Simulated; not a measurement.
# Sb2Ti2, PBE: a self-consistent calculation at fixed positions

Program: an electronic-structure code (development build), plane waves with its own PAW datasets. The cell is a known structure type with other elements put in, then strained and with its atoms displaced. It was generated, and needn't be a real material.

## Input

Lengths are in Å, energies in eV and positions fractional. Keys for the starting density, mixing and convergence are left out.

```yaml
crystal:
  lattice:
    - [4.540806, -0.002591, -0.010416]
    - [-0.002591, 4.61478, -0.000718]
    - [-0.010537, -0.000727, 4.655398]
  atoms:
    - { symbol: Sb, position: [0.005536, 0.511224, 0.485057] }
    - { symbol: Sb, position: [0.519959, 0.015921, 0.516678] }
    - { symbol: Ti, position: [0.009794, 0.06092, 0.975049] }
    - { symbol: Ti, position: [0.490942, 0.500524, 0.965831] }
kpoints:
  mp_grid: { grid: [4, 4, 4], shift: [0.0, 0.0, 0.0] }
magnetization:
  spin_polarized: false
scf:
  occupations: { method: fermi_dirac, width: 0.0198 }
  lower_state_search: "off"
hamiltonian:
  pseudopotentials: { kind: paw }
  xc: pbe
basis:
  ecutwfc: 420
```

## Result

- Free energy: -17967.6346 eV per cell, -4491.9087 eV per atom (its zero depends on the PAW datasets)
- Energy extrapolated to zero smearing: -17967.6298 eV per cell
- Valence electrons: 54
- k-points at the start of the run: 36
- Spin: not polarised

Electrons near each atom are the smooth valence density's integral over a sphere (radii in Å: Sb 1.40, Ti 1.40). The spheres may overlap, only waves up to 11 Å⁻¹ are summed, and the values aren't ionic charges.

| Atom | Electrons |
|---|---|
| Sb 1 | 13.04 |
| Sb 2 | 13.04 |
| Ti 3 | 10.57 |
| Ti 4 | 10.57 |

Long-wave Fourier components of the smooth valence density, as its integral over the cell times exp(-iG·r), in electrons:

| h k l | d, Å | Re | Im |
|---|---|---|---|
| 0 0 1 | 4.655 | -4.65 | 3.68 |
| 0 1 0 | 4.615 | -0.72 | -3.91 |
| 1 0 0 | 4.541 | 0.08 | -0.09 |
| 0 1 -1 | 3.278 | -1.08 | -3.99 |
| 0 1 1 | 3.277 | 0.17 | -1.31 |
| 1 0 -1 | 3.258 | -0.01 | 0.55 |
| 1 0 1 | 3.243 | 0.02 | -4.08 |
| 1 -1 0 | 3.239 | -3.97 | 2.81 |
| 1 1 0 | 3.235 | -4.05 | 0.22 |
| 1 -1 -1 | 2.662 | 28.8 | 0.20 |
| 1 1 -1 | 2.661 | 27.5 | -7.32 |
| 1 -1 1 | 2.655 | 27.8 | 4.82 |
| 1 1 1 | 2.652 | 27.9 | -2.73 |
| 0 0 2 | 2.328 | 24.4 | 4.16 |

This state isn't known to be the ground state.
